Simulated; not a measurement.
# Eu2P4Mn4, PBE +U: a self-consistent calculation at fixed positions

Program: an electronic-structure code (development build), plane waves with its own PAW datasets. The cell is strained, with displaced atoms. It was generated, and needn't be a real material.

## Input

Lengths are in Å, energies in eV and positions fractional. Keys for the starting density, mixing and convergence are left out.

```yaml
crystal:
  lattice:
    - [6.03816, 3.598676, -0.039015]
    - [-1.986377, 3.553048, -0.022309]
    - [2.01171, 3.523939, 6.85754]
  atoms:
    - { symbol: Eu, position: [0.001126, 0.998606, 0.996765], spin: 7.0 }
    - { symbol: Eu, position: [0.502076, 0.502132, 0.00067], spin: 7.0 }
    - { symbol: P, position: [0.032522, 0.361517, 0.263805] }
    - { symbol: P, position: [0.537223, 0.862571, 0.266209] }
    - { symbol: P, position: [0.466638, 0.123728, 0.736755] }
    - { symbol: P, position: [0.961986, 0.629429, 0.741021] }
    - { symbol: Mn, position: [0.352508, 0.690509, 0.622822], spin: 4.5 }
    - { symbol: Mn, position: [0.855135, 0.187677, 0.622501], spin: 4.5 }
    - { symbol: Mn, position: [0.141523, 0.832207, 0.379807], spin: 4.5 }
    - { symbol: Mn, position: [0.638239, 0.306779, 0.379923], spin: 4.5 }
kpoints:
  mp_grid: { grid: [3, 5, 3], shift: [0.0, 0.0, 0.0] }
magnetization:
  spin_polarized: true
scf:
  occupations: { method: fermi_dirac, width: 0.0111 }
hamiltonian:
  pseudopotentials: { kind: paw }
  xc: pbe
  hubbard: { projectors: atomic, sites: [{ species: Mn, l: d, u_eff: 1.02 }] }
basis:
  ecutwfc: 420
```

## Result

- Free energy: -36156.1780 eV per cell, -3615.6178 eV per atom (its zero depends on the PAW datasets)
- Energy extrapolated to zero smearing: -36156.1768 eV per cell
- Valence electrons: 114
- k-points at the start of the run: 23
- Spin: collinear
- Total spin moment of the cell: about 13.8 μB

Electrons near each atom are the smooth valence density's integral over a sphere (radii in Å: Eu 1.40, P 1.39, Mn 1.40). The spheres may overlap, only waves up to 11 Å⁻¹ are summed, and the values aren't ionic charges. The spin moments are the program's own, from other spheres that don't overlap.

| Atom | Electrons | Spin moment, μB |
|---|---|---|
| Eu 1 | 14.83 | 6.62 |
| Eu 2 | 14.83 | 6.63 |
| P 3 | 4.73 | -0.03 |
| P 4 | 4.75 | -0.03 |
| P 5 | 4.73 | -0.01 |
| P 6 | 4.74 | -0.01 |
| Mn 7 | 14.29 | -3.66 |
| Mn 8 | 14.29 | -3.65 |
| Mn 9 | 14.27 | 3.65 |
| Mn 10 | 14.31 | 3.65 |

Long-wave Fourier components of the smooth valence density, as its integral over the cell times exp(-iG·r), in electrons:

| h k l | d, Å | Re | Im |
|---|---|---|---|
| 0 0 1 | 6.888 | -11.5 | 0.62 |
| 1 0 0 | 6.287 | -0.03 | 0.01 |
| 1 0 1 | 6.232 | 0.17 | 0.84 |
| 0 1 0 | 3.914 | 2.01 | -0.40 |
| 0 1 1 | 3.891 | -2.20 | 0.13 |
| 1 0 -1 | 3.863 | 0.15 | -0.23 |
| 1 0 2 | 3.825 | -0.05 | 0.25 |
| 1 1 1 | 3.564 | -6.37 | 0.23 |
| 2 0 1 | 3.513 | -5.94 | -0.98 |
| 1 -1 0 | 3.480 | -3.93 | -0.91 |
| 0 0 2 | 3.444 | 14.4 | 0.57 |
| 1 1 0 | 3.185 | 54.9 | -0.85 |
| 1 1 2 | 3.146 | 18.3 | 0.32 |
| 2 0 0 | 3.143 | 17.9 | -0.76 |

This state isn't known to be the ground state.
